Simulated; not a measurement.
# Br8Li2In2, r2SCAN: a self-consistent calculation at fixed positions

Program: an electronic-structure code (development build), plane waves with its own PAW datasets. The cell is a slab in vacuum. It was generated, and needn't be a real material.

## Input

Lengths are in Å, energies in eV and positions fractional. Keys for the starting density, mixing and convergence are left out.

```yaml
crystal:
  lattice:
    - [8.354535, 0.0, 0.0]
    - [2.832667, -6.558863, 0.0]
    - [0.0, 0.0, 16.112417]
  atoms:
    - { symbol: Br, position: [0.075634, 0.851056, 0.108888] }
    - { symbol: Br, position: [0.729389, 0.706756, 0.033634] }
    - { symbol: Br, position: [0.693141, 0.218139, 0.092393] }
    - { symbol: Br, position: [0.023608, 0.438202, 0.177721] }
    - { symbol: Li, position: [0.874642, 0.794261, 0.111172] }
    - { symbol: Li, position: [0.878659, 0.324677, 0.112384] }
    - { symbol: Br, position: [0.526216, 0.669194, 0.240426] }
    - { symbol: Br, position: [0.851984, 0.148112, 0.331073] }
    - { symbol: Br, position: [0.790289, 0.636505, 0.358542] }
    - { symbol: Br, position: [0.467201, 0.196927, 0.278303] }
    - { symbol: In, position: [0.413949, 0.556575, 0.086386] }
    - { symbol: In, position: [0.168176, 0.143597, 0.317203] }
kpoints:
  mp_grid: { grid: [3, 3, 1], shift: [0.5, 0.0, 0.0] }
magnetization:
  spin_polarized: false
scf:
  occupations: { method: fermi_dirac, width: 0.0382 }
  lower_state_search: "off"
hamiltonian:
  pseudopotentials: { kind: paw }
  xc: r2scan
basis:
  ecutwfc: 500
```

## Result

- Free energy: -33982.0598 eV per cell, -2831.8383 eV per atom (its zero depends on the PAW datasets)
- Energy extrapolated to zero smearing: -33982.0472 eV per cell
- Valence electrons: 88
- k-points at the start of the run: 5
- Spin: not polarised

Electrons near each atom are the smooth valence density's integral over a sphere (radii in Å: Br 1.40, Li 1.40, In 1.40). The spheres may overlap, only waves up to 11 Å⁻¹ are summed, and the values aren't ionic charges.

| Atom | Electrons |
|---|---|
| Br 1 | 6.20 |
| Br 2 | 6.17 |
| Br 3 | 6.19 |
| Br 4 | 6.20 |
| Li 5 | 4.07 |
| Li 6 | 3.73 |
| Br 7 | 5.94 |
| Br 8 | 5.95 |
| Br 9 | 5.91 |
| Br 10 | 5.94 |
| In 11 | 11.18 |
| In 12 | 11.11 |

Long-wave Fourier components of the smooth valence density, as its integral over the cell times exp(-iG·r), in electrons:

| h k l | d, Å | Re | Im |
|---|---|---|---|
| 0 0 1 | 16.112 | 22.2 | -62.1 |
| 0 0 2 | 8.056 | -12.4 | -13.4 |
| 1 0 0 | 7.670 | 1.31 | 6.89 |
| 1 0 1 | 6.925 | -4.81 | 1.61 |
| 1 0 -1 | 6.925 | -6.09 | 6.51 |
| 0 1 0 | 6.559 | -7.73 | -2.67 |
| 1 1 0 | 6.391 | 4.63 | -9.45 |
| 0 1 1 | 6.075 | -19.3 | 13.7 |
| 0 1 -1 | 6.075 | -4.21 | 8.27 |
| 1 1 1 | 5.941 | 2.53 | 6.36 |
| 1 1 -1 | 5.941 | 20.8 | 8.79 |
| 1 0 2 | 5.555 | -1.92 | 12.6 |
| 1 0 -2 | 5.555 | -3.20 | 3.80 |
| 0 0 3 | 5.371 | 14.3 | -15.9 |

This state isn't known to be the ground state.
